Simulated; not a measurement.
# Rh4Y2, r2SCAN: a self-consistent calculation at fixed positions

Program: an electronic-structure code (development build), plane waves with its own PAW datasets. The cell is strained, with displaced atoms. It was generated, and needn't be a real material.

## Input

Lengths are in Å, energies in eV and positions fractional. Keys for the starting density, mixing and convergence are left out.

```yaml
crystal:
  lattice:
    - [0.110571, 3.758641, 3.833441]
    - [3.758471, 0.020147, 3.923866]
    - [3.669176, 3.759771, 0.109441]
  atoms:
    - { symbol: Rh, position: [0.633656, 0.621371, 0.627835] }
    - { symbol: Rh, position: [0.144769, 0.611836, 0.629242] }
    - { symbol: Rh, position: [0.641036, 0.633821, 0.12442] }
    - { symbol: Rh, position: [0.587325, 0.130251, 0.645983] }
    - { symbol: "Y", position: [0.957045, 0.014035, 0.029388] }
    - { symbol: "Y", position: [0.280337, 0.245458, 0.263896] }
kpoints:
  mp_grid: { grid: [4, 4, 4], shift: [0.5, 0.0, 0.0] }
magnetization:
  spin_polarized: false
scf:
  occupations: { method: fermi_dirac }
  lower_state_search: "off"
hamiltonian:
  pseudopotentials: { kind: paw }
  xc: r2scan
basis:
  ecutwfc: 500
```

## Result

- Free energy: -33384.6040 eV per cell, -5564.1007 eV per atom (its zero depends on the PAW datasets)
- Energy extrapolated to zero smearing: -33384.5434 eV per cell
- Valence electrons: 90
- k-points at the start of the run: 32
- Spin: not polarised

Electrons near each atom are the smooth valence density's integral over a sphere (radii in Å: Rh 1.40, Y 1.40). The spheres may overlap, only waves up to 11 Å⁻¹ are summed, and the values aren't ionic charges.

| Atom | Electrons |
|---|---|
| Rh 1 | 16.44 |
| Rh 2 | 16.49 |
| Rh 3 | 16.48 |
| Rh 4 | 16.50 |
| Y 5 | 8.98 |
| Y 6 | 8.99 |

Long-wave Fourier components of the smooth valence density, as its integral over the cell times exp(-iG·r), in electrons:

| h k l | d, Å | Re | Im |
|---|---|---|---|
| 1 1 1 | 4.413 | -10.8 | -11.0 |
| 0 1 0 | 4.381 | -12.4 | 10.3 |
| 0 0 1 | 4.244 | -10.7 | 12.0 |
| 1 0 0 | 4.242 | -15.0 | 11.6 |
| 1 1 0 | 3.820 | -4.46 | 2.16 |
| 1 0 1 | 3.749 | 3.74 | 2.24 |
| 0 1 1 | 3.655 | 3.20 | -1.52 |
| 1 2 1 | 2.714 | 8.78 | -3.45 |
| 2 1 1 | 2.682 | 7.81 | 2.65 |
| 0 1 -1 | 2.669 | 8.85 | 2.03 |
| 1 1 2 | 2.624 | 8.44 | -1.68 |
| 1 -1 0 | 2.610 | 8.72 | -1.14 |
| 1 0 -1 | 2.573 | 7.46 | 6.31 |
| 2 2 1 | 2.329 | 16.1 | -12.2 |

This state isn't known to be the ground state.
